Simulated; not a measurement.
# Nd4Ni8, PBE: a self-consistent calculation at fixed positions

Program: an electronic-structure code (development build), plane waves with its own PAW datasets. The cell is strained, with displaced atoms. It was generated, and needn't be a real material.

## Input

Lengths are in Å, energies in eV and positions fractional. Keys for the starting density, mixing and convergence are left out.

```yaml
crystal:
  lattice:
    - [-3.697306, 7.442339, 3.688785]
    - [3.741164, 0.019966, 3.692711]
    - [3.766972, 3.758923, -0.005841]
  atoms:
    - { symbol: Nd, position: [0.003282, 0.98424, 0.980458], spin: 3.0 }
    - { symbol: Nd, position: [0.50852, 0.462204, 0.010592], spin: 3.0 }
    - { symbol: Nd, position: [0.134971, 0.320403, 0.269325], spin: 3.0 }
    - { symbol: Nd, position: [0.627034, 0.80719, 0.258115], spin: 3.0 }
    - { symbol: Ni, position: [0.312248, 0.919802, 0.544238], spin: 2.0 }
    - { symbol: Ni, position: [0.834271, 0.452311, 0.573413], spin: 2.0 }
    - { symbol: Ni, position: [0.043181, 0.668097, 0.632227], spin: 2.0 }
    - { symbol: Ni, position: [0.552122, 0.12727, 0.613328], spin: 2.0 }
    - { symbol: Ni, position: [0.311456, 0.89832, 0.161029], spin: 2.0 }
    - { symbol: Ni, position: [0.784109, 0.458334, 0.120664], spin: 2.0 }
    - { symbol: Ni, position: [0.319798, 0.485341, 0.606566], spin: 2.0 }
    - { symbol: Ni, position: [0.81353, 0.917288, 0.717121], spin: 2.0 }
kpoints:
  mp_grid: { grid: [2, 4, 4], shift: [0.5, 0.5, 0.5] }
magnetization:
  spin_polarized: true
scf:
  occupations: { method: methfessel_paxton, width: 0.1504 }
hamiltonian:
  pseudopotentials: { kind: paw }
  xc: pbe
basis:
  ecutwfc: 420
```

## Result

- Free energy: -76042.6506 eV per cell, -6336.8876 eV per atom (its zero depends on the PAW datasets)
- Energy extrapolated to zero smearing: -76042.6599 eV per cell
- Valence electrons: 200
- k-points at the start of the run: 16
- Spin: collinear
- Total spin moment of the cell: about 12.7 μB

Electrons near each atom are the smooth valence density's integral over a sphere (radii in Å: Nd 1.40, Ni 1.38). The spheres may overlap, only waves up to 11 Å⁻¹ are summed, and the values aren't ionic charges. The spin moments are the program's own, from other spheres that don't overlap.

| Atom | Electrons | Spin moment, μB |
|---|---|---|
| Nd 1 | 11.73 | 3.15 |
| Nd 2 | 11.72 | 3.15 |
| Nd 3 | 11.70 | 3.19 |
| Nd 4 | 11.80 | 3.06 |
| Ni 5 | 18.04 | -0.17 |
| Ni 6 | 17.58 | -0.17 |
| Ni 7 | 17.65 | -0.15 |
| Ni 8 | 17.49 | -0.15 |
| Ni 9 | 17.84 | -0.13 |
| Ni 10 | 17.80 | -0.13 |
| Ni 11 | 17.79 | -0.17 |
| Ni 12 | 17.82 | -0.14 |

Long-wave Fourier components of the smooth valence density, as the integral over the cell of the density times exp(-iG·r), in electrons:

| h k l | d, Å | Re | Im |
|---|---|---|---|
| 1 0 0 | 8.561 | -1.50 | 1.02 |
| 0 1 1 | 4.521 | -1.46 | 1.52 |
| 1 0 1 | 4.519 | -7.13 | 23.6 |
| 0 1 0 | 4.462 | -3.11 | 16.1 |
| 0 0 1 | 4.323 | -30.1 | 15.8 |
| 1 1 1 | 4.314 | -35.6 | -16.0 |
| 1 -1 0 | 4.284 | -22.8 | -24.2 |
| 2 0 0 | 4.280 | -21.9 | 27.6 |
| 1 -1 -1 | 3.743 | 32.1 | -1.03 |
| 2 0 1 | 3.735 | -8.26 | 4.40 |
| 1 1 0 | 3.695 | -3.20 | -5.34 |
| 1 0 -1 | 3.423 | 11.1 | 3.07 |
| 2 1 1 | 3.413 | 6.02 | 9.92 |
| 2 -1 0 | 3.409 | 14.5 | 3.23 |

This state isn't known to be the ground state. An open f shell has many self-consistent states, and a run often ends in a higher one.
